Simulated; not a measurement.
# EuNiAl4Si2, PBE +U: a self-consistent calculation at fixed positions

Program: an electronic-structure code (development build), plane waves with its own PAW datasets. The cell is a crystal's, with a point defect. It was generated, and needn't be a real material.

## Input

Lengths are in Å, energies in eV and positions fractional. Keys for the starting density, mixing and convergence are left out.

```yaml
crystal:
  lattice:
    - [4.186021, 0.049029, 0.027215]
    - [0.049029, 3.972285, -0.022569]
    - [0.053658, -0.044498, 7.977361]
  atoms:
    - { symbol: Eu, position: [0.023094, 0.060563, 0.466824] }
    - { symbol: Ni, position: [0.003627, 0.999284, 0.967929] }
    - { symbol: Al, position: [0.999227, 0.534586, 0.169978] }
    - { symbol: Al, position: [0.507149, 0.049231, 0.173976] }
    - { symbol: Al, position: [0.031708, 0.478019, 0.860749] }
    - { symbol: Al, position: [0.487802, 0.022229, 0.840713] }
    - { symbol: Si, position: [0.491972, 0.543043, 0.365517] }
    - { symbol: Si, position: [0.556732, 0.528931, 0.626738] }
kpoints:
  mp_grid: { grid: [4, 5, 3], shift: [0.0, 0.5, 0.5] }
magnetization:
  spin_polarized: true
scf:
  occupations: { method: gaussian, width: 0.0595 }
hamiltonian:
  pseudopotentials: { kind: paw }
  xc: pbe
  hubbard:
    projectors: all-electron-ortho-atomic
    sites:
      - { species: Eu, l: f, u_eff: 3.92 }
      - { species: Ni, l: d, u_eff: 3.48 }
basis:
  ecutwfc: 420
```

## Result

- Free energy: -18027.4746 eV per cell, -2253.4343 eV per atom (its zero depends on the PAW datasets)
- Energy extrapolated to zero smearing: -18027.4722 eV per cell
- Valence electrons: 55
- k-points at the start of the run: 31
- Spin: collinear
- Total spin moment of the cell: about 6.9 μB

Electrons near each atom are the smooth valence density's integral over a sphere (radii in Å: Eu 1.40, Ni 1.38, Al 1.40, Si 1.40). The spheres may overlap, only waves up to 11 Å⁻¹ are summed, and the values aren't ionic charges. The spin moments are the program's own, from other spheres that don't overlap.

| Atom | Electrons | Spin moment, μB |
|---|---|---|
| Eu 1 | 15.01 | 6.75 |
| Ni 2 | 18.32 | 0.01 |
| Al 3 | 2.33 | 0.00 |
| Al 4 | 2.28 | 0.00 |
| Al 5 | 2.61 | 0.00 |
| Al 6 | 2.35 | 0.00 |
| Si 7 | 3.85 | -0.01 |
| Si 8 | 3.62 | -0.02 |

Long-wave Fourier components of the smooth valence density, as its integral over the cell times exp(-iG·r), in electrons:

| h k l | d, Å | Re | Im |
|---|---|---|---|
| 0 0 1 | 7.976 | 2.32 | -0.21 |
| 1 0 0 | 4.185 | 23.7 | -1.81 |
| 0 0 2 | 3.988 | 22.8 | 11.2 |
| 0 1 0 | 3.971 | 22.6 | -3.94 |
| 1 0 1 | 3.726 | 5.55 | 1.46 |
| 1 0 -1 | 3.686 | 6.59 | 0.05 |
| 0 1 -1 | 3.571 | 7.08 | 2.49 |
| 0 1 1 | 3.539 | 5.80 | 4.40 |
| 1 1 0 | 2.916 | 21.8 | -5.48 |
| 1 0 2 | 2.907 | 22.5 | 7.60 |
| 1 0 -2 | 2.868 | 19.8 | -10.5 |
| 1 -1 0 | 2.846 | 22.6 | 1.78 |
| 0 1 -2 | 2.830 | 18.6 | -11.8 |
| 0 1 2 | 2.798 | 21.2 | 5.65 |

This state isn't known to be the ground state.
